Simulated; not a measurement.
# CuBe15S16, PBE: a self-consistent calculation at fixed positions

Program: an electronic-structure code (development build), plane waves with its own PAW datasets. The cell is a crystal's, with a point defect. It was generated, and needn't be a real material.

## Input

Lengths are in Å, energies in eV and positions fractional. Keys for the starting density, mixing and convergence are left out.

```yaml
crystal:
  lattice:
    - [-4.86524809, 4.86524809, 4.86524809]
    - [4.86524809, -4.86524809, 4.86524809]
    - [4.86524809, 4.86524809, -4.86524809]
  atoms:
    - { symbol: Cu, position: [0.0, 0.0, 0.0], spin: 1.0 }
    - { symbol: Be, position: [0.0, 0.25, 0.75] }
    - { symbol: Be, position: [0.0, 0.5, 0.5] }
    - { symbol: Be, position: [0.0, 0.75, 0.25] }
    - { symbol: Be, position: [0.25, 0.0, 0.75] }
    - { symbol: Be, position: [0.25, 0.25, 0.5] }
    - { symbol: Be, position: [0.25, 0.5, 0.25] }
    - { symbol: Be, position: [0.25, 0.75, 0.0] }
    - { symbol: Be, position: [0.5, 0.0, 0.5] }
    - { symbol: Be, position: [0.5, 0.25, 0.25] }
    - { symbol: Be, position: [0.5, 0.5, 0.0] }
    - { symbol: Be, position: [0.5, 0.75, 0.75] }
    - { symbol: Be, position: [0.75, 0.0, 0.25] }
    - { symbol: Be, position: [0.75, 0.25, 0.0] }
    - { symbol: Be, position: [0.75, 0.5, 0.75] }
    - { symbol: Be, position: [0.75, 0.75, 0.5] }
    - { symbol: S, position: [0.25, 0.25, 0.25] }
    - { symbol: S, position: [0.25, 0.5, 0.0] }
    - { symbol: S, position: [0.25, 0.75, 0.75] }
    - { symbol: S, position: [0.25, 0.0, 0.5] }
    - { symbol: S, position: [0.5, 0.25, 0.0] }
    - { symbol: S, position: [0.5, 0.5, 0.75] }
    - { symbol: S, position: [0.5, 0.75, 0.5] }
    - { symbol: S, position: [0.5, 0.0, 0.25] }
    - { symbol: S, position: [0.75, 0.25, 0.75] }
    - { symbol: S, position: [0.75, 0.5, 0.5] }
    - { symbol: S, position: [0.75, 0.75, 0.25] }
    - { symbol: S, position: [0.75, 0.0, 0.0] }
    - { symbol: S, position: [0.0, 0.25, 0.5] }
    - { symbol: S, position: [0.0, 0.5, 0.25] }
    - { symbol: S, position: [0.0, 0.75, 0.0] }
    - { symbol: S, position: [0.0, 0.0, 0.75] }
kpoints:
  mp_grid: { grid: [3, 3, 3], shift: [0.0, 0.0, 0.0] }
magnetization:
  spin_polarized: true
scf:
  occupations: { method: gaussian, width: 0.052 }
hamiltonian:
  pseudopotentials: { kind: paw }
  xc: pbe
basis:
  ecutwfc: 420
```

## Result

- Free energy: -22480.8176 eV per cell, -702.5256 eV per atom (its zero depends on the PAW datasets)
- Energy extrapolated to zero smearing: -22480.8141 eV per cell
- Valence electrons: 145
- k-points at the start of the run: 4
- Spin: collinear, with every site's spin moment under 0.01 μB

Electrons near each atom are the smooth valence density's integral over a sphere (radii in Å: Cu 1.40, Be 1.31, S 1.32). The spheres may overlap, only waves up to 11 Å⁻¹ are summed, and the values aren't ionic charges.

| Atom | Electrons |
|---|---|
| Cu 1 | 19.56 |
| Be 2 | 2.39 |
| Be 3 | 2.39 |
| Be 4 | 2.39 |
| Be 5 | 2.39 |
| Be 6 | 2.39 |
| Be 7 | 2.39 |
| Be 8 | 2.39 |
| Be 9 | 2.39 |
| Be 10 | 2.39 |
| Be 11 | 2.39 |
| Be 12 | 2.39 |
| Be 13 | 2.39 |
| Be 14 | 2.39 |
| Be 15 | 2.39 |
| Be 16 | 2.39 |
| S 17 | 5.66 |
| S 18 | 5.57 |
| S 19 | 5.57 |
| S 20 | 5.57 |
| S 21 | 5.57 |
| S 22 | 5.57 |
| S 23 | 5.57 |
| S 24 | 5.57 |
| S 25 | 5.57 |
| S 26 | 5.57 |
| S 27 | 5.57 |
| S 28 | 5.66 |
| S 29 | 5.57 |
| S 30 | 5.57 |
| S 31 | 5.66 |
| S 32 | 5.66 |

Long-wave Fourier components of the smooth valence density, as its integral over the cell times exp(-iG·r), in electrons:

| h k l | d, Å | Re | Im |
|---|---|---|---|
| 1 0 -1 | 6.880 | 16.4 | 0.00 |
| 1 -1 0 | 6.880 | 16.4 | 0.00 |
| 0 0 1 | 6.880 | 16.4 | 0.00 |
| 0 1 0 | 6.880 | 16.4 | 0.00 |
| 0 1 -1 | 6.880 | 16.4 | 0.00 |
| 1 0 0 | 6.880 | 16.4 | 0.00 |
| 1 -1 -1 | 4.865 | 15.7 | 0.00 |
| 1 1 -1 | 4.865 | 15.7 | 0.00 |
| 1 -1 1 | 4.865 | 15.7 | 0.00 |
| 2 -1 -1 | 3.973 | 15.1 | -0.02 |
| 0 2 -1 | 3.973 | 15.1 | -0.02 |
| 1 1 -2 | 3.973 | 15.1 | 0.02 |
| 2 0 -1 | 3.973 | 15.1 | -0.02 |
| 2 -1 0 | 3.973 | 15.1 | -0.02 |

This state isn't known to be the ground state.
